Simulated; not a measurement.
# Ca4C6Li2H2, a composed functional: a self-consistent calculation at fixed positions

Program: an electronic-structure code (development build), plane waves with its own PAW datasets. The cell is a slab in vacuum. It was generated, and needn't be a real material.

## Input

Lengths are in Å, energies in eV and positions fractional. Keys for the starting density, mixing and convergence are left out.

```yaml
crystal:
  lattice:
    - [6.991098, 0.0, 0.0]
    - [-0.087582, -3.66246, 0.0]
    - [0.0, 0.0, 22.77909773]
  atoms:
    - { symbol: Ca, position: [0.181141, 0.480585, 0.47997889] }
    - { symbol: Ca, position: [0.320271, 0.497206, 0.62685089] }
    - { symbol: Ca, position: [0.827913, 0.495329, 0.37314911] }
    - { symbol: Ca, position: [0.672525, 0.468342, 0.52425186] }
    - { symbol: C, position: [0.646561, 0.967298, 0.61127427] }
    - { symbol: C, position: [0.87801, 0.015618, 0.46634012] }
    - { symbol: C, position: [0.382004, 0.999686, 0.52613307] }
    - { symbol: C, position: [0.148378, 0.030204, 0.38299648] }
    - { symbol: C, position: [0.993281, 0.991494, 0.42643555] }
    - { symbol: C, position: [0.506557, 0.979956, 0.5712294] }
    - { symbol: Li, position: [0.011406, 0.982818, 0.57553853] }
    - { symbol: Li, position: [0.511354, 0.994856, 0.42979025] }
    - { symbol: H, position: [0.022867, 0.491504, 0.57616824] }
    - { symbol: H, position: [0.488, 0.475382, 0.42136037] }
kpoints:
  mp_grid: { grid: [3, 5, 1], shift: [0.5, 0.0, 0.0] }
magnetization:
  spin_polarized: false
scf:
  occupations: { method: gaussian, width: 0.0321 }
  lower_state_search: "off"
hamiltonian:
  pseudopotentials: { kind: paw }
  xc: { exchange: slater, correlation: none }
efield:
  axis: 3
  dipole_correction: true
  amplitude: 0.133
basis:
  ecutwfc: 420
```

## Result

- Free energy: -8728.4368 eV per cell, -623.4598 eV per atom (its zero depends on the PAW datasets)
- Energy extrapolated to zero smearing: -8728.4360 eV per cell
- Valence electrons: 72
- k-points at the start of the run: 8
- Spin: not polarised

Electrons near each atom are the smooth valence density's integral over a sphere (radii in Å: Ca 1.40, C 1.06, Li 1.40, H 0.66). The spheres may overlap, only waves up to 11 Å⁻¹ are summed, and the values aren't ionic charges.

| Atom | Electrons |
|---|---|
| Ca 1 | 8.60 |
| Ca 2 | 8.44 |
| Ca 3 | 8.47 |
| Ca 4 | 8.63 |
| C 5 | 3.92 |
| C 6 | 4.32 |
| C 7 | 4.06 |
| C 8 | 3.61 |
| C 9 | 4.73 |
| C 10 | 4.68 |
| Li 11 | 2.77 |
| Li 12 | 2.84 |
| H 13 | 0.62 |
| H 14 | 0.59 |

Long-wave Fourier components of the smooth valence density, as its integral over the cell times exp(-iG·r), in electrons:

| h k l | d, Å | Re | Im |
|---|---|---|---|
| 0 0 1 | 22.779 | -61.3 | -0.04 |
| 0 0 2 | 11.389 | 35.4 | -0.12 |
| 0 0 3 | 7.593 | -8.36 | 0.47 |
| 1 0 0 | 6.989 | -0.19 | -0.31 |
| 1 0 1 | 6.682 | 5.90 | -10.2 |
| 1 0 -1 | 6.682 | -5.06 | 10.6 |
| 1 0 2 | 5.957 | -7.54 | 15.4 |
| 1 0 -2 | 5.957 | 5.71 | -15.5 |
| 0 0 4 | 5.695 | -7.62 | -0.77 |
| 1 0 3 | 5.142 | 3.57 | -13.4 |
| 1 0 -3 | 5.142 | -1.02 | 13.7 |
| 0 0 5 | 4.556 | 8.86 | 0.80 |
| 1 0 4 | 4.415 | 3.64 | 6.67 |
| 1 0 -4 | 4.415 | -6.11 | -7.70 |

This state isn't known to be the ground state.
